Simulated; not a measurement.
# O10Rb2Ta3Cs, r2SCAN: a self-consistent calculation at fixed positions

Program: an electronic-structure code (development build), plane waves with its own PAW datasets. The cell is a crystal's, with a point defect. It was generated, and needn't be a real material.

## Input

Lengths are in Å, energies in eV and positions fractional. Keys for the starting density, mixing and convergence are left out.

```yaml
crystal:
  lattice:
    - [4.020114, 0.04651, 0.057938]
    - [0.04651, 4.068402, -0.057922]
    - [0.230857, -0.230793, 16.630294]
  atoms:
    - { symbol: O, position: [0.004054, 0.483107, 0.263413] }
    - { symbol: O, position: [0.500471, 0.000798, 0.257894] }
    - { symbol: O, position: [0.97526, 0.480661, 0.746091] }
    - { symbol: O, position: [0.493271, 0.996339, 0.744694] }
    - { symbol: Rb, position: [0.503417, 0.486068, 0.149953] }
    - { symbol: Rb, position: [0.502541, 0.515513, 0.860148] }
    - { symbol: Ta, position: [0.002813, 0.996138, 0.393622] }
    - { symbol: O, position: [0.000769, 0.00575, 0.601773] }
    - { symbol: Cs, position: [0.516622, 0.508119, 0.498852] }
    - { symbol: O, position: [0.996502, 0.992288, 0.276253] }
    - { symbol: Ta, position: [0.0126, 0.989515, 0.721217] }
    - { symbol: O, position: [0.008784, 0.016819, 0.128078] }
    - { symbol: O, position: [0.998198, 0.969086, 0.87076] }
    - { symbol: O, position: [0.00403, 0.502335, 0.002849] }
    - { symbol: O, position: [0.506445, 0.991688, 0.998821] }
    - { symbol: Ta, position: [0.995694, 0.020055, 0.002237] }
kpoints:
  mp_grid: { grid: [5, 5, 1], shift: [0.5, 0.0, 0.5] }
magnetization:
  spin_polarized: false
scf:
  occupations: { method: fermi_dirac }
  lower_state_search: "off"
hamiltonian:
  pseudopotentials: { kind: paw }
  xc: r2scan
basis:
  ecutwfc: 500
```

## Result

- Free energy: -47751.8073 eV per cell, -2984.4880 eV per atom (its zero depends on the PAW datasets)
- Energy extrapolated to zero smearing: -47751.5743 eV per cell
- Valence electrons: 126
- k-points at the start of the run: 13
- Spin: not polarised

Electrons near each atom are the smooth valence density's integral over a sphere (radii in Å: O 0.95, Rb 1.40, Ta 1.40, Cs 1.40). The spheres may overlap, only waves up to 11 Å⁻¹ are summed, and the values aren't ionic charges.

| Atom | Electrons |
|---|---|
| O 1 | 5.25 |
| O 2 | 5.24 |
| O 3 | 5.70 |
| O 4 | 5.72 |
| Rb 5 | 7.53 |
| Rb 6 | 7.56 |
| Ta 7 | 10.88 |
| O 8 | 5.58 |
| Cs 9 | 6.71 |
| O 10 | 5.39 |
| Ta 11 | 11.20 |
| O 12 | 5.48 |
| O 13 | 5.54 |
| O 14 | 5.72 |
| O 15 | 5.73 |
| Ta 16 | 11.37 |

Long-wave Fourier components of the smooth valence density, as its integral over the cell times exp(-iG·r), in electrons:

| h k l | d, Å | Re | Im |
|---|---|---|---|
| 0 0 1 | 16.620 | 15.9 | 1.73 |
| 0 0 2 | 8.310 | -8.89 | 4.12 |
| 0 0 3 | 5.540 | 11.1 | -7.61 |
| 0 0 4 | 4.155 | 21.5 | 2.57 |
| 0 1 0 | 4.066 | 29.4 | -0.26 |
| 1 0 0 | 4.018 | 29.2 | 0.51 |
| 0 1 -1 | 3.976 | 1.98 | -2.11 |
| 1 0 1 | 3.932 | -0.38 | 1.26 |
| 0 1 1 | 3.924 | -2.04 | 0.82 |
| 1 0 -1 | 3.880 | 0.09 | -1.13 |
| 0 1 -2 | 3.695 | -0.11 | -0.98 |
| 1 0 2 | 3.659 | -2.89 | 1.91 |
| 0 1 2 | 3.612 | -5.33 | 0.78 |
| 1 0 -2 | 3.577 | -2.04 | -0.58 |

This state isn't known to be the ground state.
